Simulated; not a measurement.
# Na2Al2H8, a composed functional: a self-consistent calculation at fixed positions

Program: an electronic-structure code (development build), plane waves with its own PAW datasets. The cell is a known structure type with other elements put in, at an estimated volume, with no exact symmetry. It was generated, and needn't be a real material.

## Input

Lengths are in Å, energies in eV and positions fractional. Keys for the starting density, mixing and convergence are left out.

```yaml
crystal:
  lattice:
    - [-0.0012249, 4.77681342, 0.00122094]
    - [4.7708967, -0.0012249, -0.05018136]
    - [2.43969177, 2.38646003, -5.23963597]
  atoms:
    - { symbol: Na, position: [0.368322, 0.137591, 0.751953] }
    - { symbol: Na, position: [0.616026, 0.875227, 0.248677] }
    - { symbol: Al, position: [0.878914, 0.640175, 0.735294] }
    - { symbol: Al, position: [0.128667, 0.390545, 0.248652] }
    - { symbol: H, position: [0.631697, 0.302151, 0.922321] }
    - { symbol: H, position: [0.810512, 0.451734, 0.410918] }
    - { symbol: H, position: [0.941857, 0.79511, 0.922541] }
    - { symbol: H, position: [0.285884, 0.130655, 0.420407] }
    - { symbol: H, position: [0.368395, 0.697072, 0.082907] }
    - { symbol: H, position: [0.197037, 0.565217, 0.580524] }
    - { symbol: H, position: [0.053606, 0.222199, 0.083675] }
    - { symbol: H, position: [0.724806, 0.862376, 0.584485] }
kpoints:
  mp_grid: { grid: [4, 4, 4], shift: [0.0, 0.5, 0.5] }
magnetization:
  spin_polarized: false
scf:
  occupations: { method: fermi_dirac }
  lower_state_search: "off"
hamiltonian:
  pseudopotentials: { kind: paw }
  xc: { exchange: r2scan, correlation: pbe }
basis:
  ecutwfc: 500
```

## Result

- Free energy: -4188.9097 eV per cell, -349.0758 eV per atom (its zero depends on the PAW datasets)
- Energy extrapolated to zero smearing: -4188.9097 eV per cell
- Valence electrons: 32
- k-points at the start of the run: 32
- Spin: not polarised

Electrons near each atom are the smooth valence density's integral over a sphere (radii in Å: Na 1.40, Al 1.40, H 0.66). The spheres may overlap, only waves up to 11 Å⁻¹ are summed, and the values aren't ionic charges.

| Atom | Electrons |
|---|---|
| Na 1 | 8.31 |
| Na 2 | 8.33 |
| Al 3 | 2.52 |
| Al 4 | 2.54 |
| H 5 | 0.71 |
| H 6 | 0.74 |
| H 7 | 0.70 |
| H 8 | 0.71 |
| H 9 | 0.75 |
| H 10 | 0.74 |
| H 11 | 0.71 |
| H 12 | 0.76 |

Long-wave Fourier components of the smooth valence density, as the integral over the cell of the density times exp(-iG·r), in electrons:

| h k l | d, Å | Re | Im |
|---|---|---|---|
| 0 0 1 | 5.214 | 0.09 | -0.09 |
| 0 1 1 | 4.373 | 8.61 | -0.41 |
| 1 0 0 | 4.344 | -8.09 | -0.54 |
| 1 0 1 | 4.342 | 7.73 | 0.50 |
| 0 1 0 | 4.304 | 7.72 | -0.16 |
| 1 -1 0 | 3.376 | 0.48 | 0.02 |
| 1 1 1 | 3.374 | -0.70 | 0.05 |
| 1 -1 -1 | 2.854 | -13.6 | -1.22 |
| 1 1 2 | 2.852 | 13.9 | 0.14 |
| 0 1 2 | 2.838 | -6.91 | 0.45 |
| 1 -1 1 | 2.814 | 13.8 | 1.41 |
| 1 1 0 | 2.814 | -13.7 | -0.02 |
| 1 0 -1 | 2.811 | -7.78 | -0.44 |
| 1 0 2 | 2.810 | 7.92 | 0.33 |

This state isn't known to be the ground state.
